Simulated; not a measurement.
# Pt8Dy4, r2SCAN: a self-consistent calculation at fixed positions

Program: an electronic-structure code (development build), plane waves with its own PAW datasets. The cell is strained, with displaced atoms. It was generated, and needn't be a real material.

## Input

Lengths are in Å, energies in eV and positions fractional. Keys for the starting density, mixing and convergence are left out.

```yaml
crystal:
  lattice:
    - [-3.974847, -0.077801, 3.803683]
    - [3.784934, -0.096133, 3.61377]
    - [-0.018331, 7.674572, -0.173934]
  atoms:
    - { symbol: Pt, position: [0.987141, 0.251908, 0.62474] }
    - { symbol: Pt, position: [0.490242, 0.756846, 0.14312] }
    - { symbol: Pt, position: [0.260012, 0.52553, 0.882321] }
    - { symbol: Pt, position: [0.744884, 0.996655, 0.382136] }
    - { symbol: Pt, position: [0.257664, 0.984008, 0.376028] }
    - { symbol: Pt, position: [0.758534, 0.489874, 0.87715] }
    - { symbol: Pt, position: [0.011647, 0.766685, 0.622506] }
    - { symbol: Pt, position: [0.514421, 0.252476, 0.132649] }
    - { symbol: Dy, position: [0.013261, 0.003218, 0.996678] }
    - { symbol: Dy, position: [0.508393, 0.511451, 0.507999] }
    - { symbol: Dy, position: [0.005826, 0.502462, 0.255987] }
    - { symbol: Dy, position: [0.516405, 0.97618, 0.75208] }
kpoints:
  mp_grid: { grid: [4, 4, 3], shift: [0.0, 0.0, 0.5] }
magnetization:
  spin_polarized: false
scf:
  occupations: { method: fermi_dirac, width: 0.0166 }
  lower_state_search: standard
hamiltonian:
  pseudopotentials: { kind: paw }
  xc: r2scan
basis:
  ecutwfc: 500
```

## Result

- Free energy: -142760.3933 eV per cell, -11896.6994 eV per atom (its zero depends on the PAW datasets)
- Energy extrapolated to zero smearing: -142760.3558 eV per cell
- Valence electrons: 224
- k-points at the start of the run: 26
- Spin: not polarised

Electrons near each atom are the smooth valence density's integral over a sphere (radii in Å: Pt 1.40, Dy 1.40). The spheres may overlap, only waves up to 11 Å⁻¹ are summed, and the values aren't ionic charges.

| Atom | Electrons |
|---|---|
| Pt 1 | 17.25 |
| Pt 2 | 17.34 |
| Pt 3 | 17.16 |
| Pt 4 | 17.28 |
| Pt 5 | 17.23 |
| Pt 6 | 17.13 |
| Pt 7 | 17.25 |
| Pt 8 | 17.18 |
| Dy 9 | 17.88 |
| Dy 10 | 17.91 |
| Dy 11 | 17.89 |
| Dy 12 | 17.92 |

Long-wave Fourier components of the smooth valence density, as its integral over the cell times exp(-iG·r), in electrons:

| h k l | d, Å | Re | Im |
|---|---|---|---|
| 0 0 1 | 7.668 | -2.52 | -0.78 |
| 1 0 0 | 5.494 | -1.34 | 1.20 |
| 0 1 0 | 5.225 | 1.77 | 6.83 |
| 1 0 -1 | 4.530 | -4.57 | -13.0 |
| 1 0 1 | 4.405 | -9.99 | 7.76 |
| 0 1 -1 | 4.394 | -8.46 | 4.96 |
| 0 1 1 | 4.245 | -10.4 | -9.62 |
| 1 -1 0 | 3.876 | -7.70 | 3.44 |
| 0 0 2 | 3.834 | -0.91 | 0.92 |
| 1 1 0 | 3.702 | 7.61 | -3.77 |
| 1 -1 1 | 3.468 | -3.85 | 0.36 |
| 1 -1 -1 | 3.450 | 1.69 | -3.85 |
| 1 1 -1 | 3.396 | 0.06 | -3.22 |
| 1 1 1 | 3.275 | 2.61 | 4.26 |

This state isn't known to be the ground state.
